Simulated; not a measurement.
# Ca2C2O5, a composed functional: a self-consistent calculation at fixed positions

Program: an electronic-structure code (development build), plane waves with its own PAW datasets. The cell is a crystal's, with a point defect. It was generated, and needn't be a real material.

## Input

Lengths are in Å, energies in eV and positions fractional. Keys for the starting density, mixing and convergence are left out.

```yaml
crystal:
  lattice:
    - [4.995468, 0.055737, 0.01677]
    - [-2.449464, 4.367048, 0.059439]
    - [-2.462527, 1.526378, 5.821288]
  atoms:
    - { symbol: Ca, position: [0.995569, 0.996486, 0.999888] }
    - { symbol: Ca, position: [0.499676, 0.501176, 0.497868] }
    - { symbol: C, position: [0.251363, 0.742959, 0.748081] }
    - { symbol: C, position: [0.746194, 0.249168, 0.254788] }
    - { symbol: O, position: [0.49718, 0.756847, 0.739909] }
    - { symbol: O, position: [0.252146, 0.989569, 0.752513] }
    - { symbol: O, position: [0.003702, 0.508999, 0.743122] }
    - { symbol: O, position: [0.506424, 0.255529, 0.248002] }
    - { symbol: O, position: [0.997087, 0.497134, 0.248534] }
kpoints:
  mp_grid: { grid: [4, 4, 3], shift: [0.0, 0.0, 0.5] }
magnetization:
  spin_polarized: false
scf:
  occupations: { method: fermi_dirac }
  lower_state_search: "off"
hamiltonian:
  pseudopotentials: { kind: paw }
  xc:
    exchange: { pbe: { weight: 1.0, kappa: 0.526, mu: 0.1525 } }
    correlation: pbesol
basis:
  ecutwfc: 420
```

## Result

- Free energy: -6911.9158 eV per cell, -767.9906 eV per atom (its zero depends on the PAW datasets)
- Energy extrapolated to zero smearing: -6911.9158 eV per cell
- Valence electrons: 58
- k-points at the start of the run: 26
- Spin: not polarised

Electrons near each atom are the smooth valence density's integral over a sphere (radii in Å: Ca 1.40, C 1.06, O 0.95). The spheres may overlap, only waves up to 11 Å⁻¹ are summed, and the values aren't ionic charges.

| Atom | Electrons |
|---|---|
| Ca 1 | 8.39 |
| Ca 2 | 8.41 |
| C 3 | 6.69 |
| C 4 | 5.53 |
| O 5 | 6.08 |
| O 6 | 6.03 |
| O 7 | 6.05 |
| O 8 | 6.06 |
| O 9 | 5.95 |

Long-wave Fourier components of the smooth valence density, as its integral over the cell times exp(-iG·r), in electrons:

| h k l | d, Å | Re | Im |
|---|---|---|---|
| 0 0 1 | 5.805 | -0.55 | 5.40 |
| 1 0 0 | 4.272 | -0.12 | -4.72 |
| 0 1 0 | 4.229 | -5.12 | 0.59 |
| 1 -1 -1 | 4.185 | 5.31 | 0.07 |
| 0 1 1 | 3.971 | -2.42 | 5.09 |
| 1 0 -1 | 3.883 | 2.61 | 0.03 |
| 1 -1 0 | 3.842 | -2.69 | -4.85 |
| 1 0 1 | 3.122 | 21.1 | 0.10 |
| 1 -1 -2 | 3.075 | 24.8 | 4.00 |
| 0 1 -1 | 3.046 | 25.4 | -4.92 |
| 0 0 2 | 2.902 | -15.2 | -0.74 |
| 0 1 2 | 2.771 | 4.73 | 0.27 |
| 1 0 -2 | 2.700 | 0.15 | 4.01 |
| 1 -1 1 | 2.694 | -3.77 | -0.99 |

This state isn't known to be the ground state.
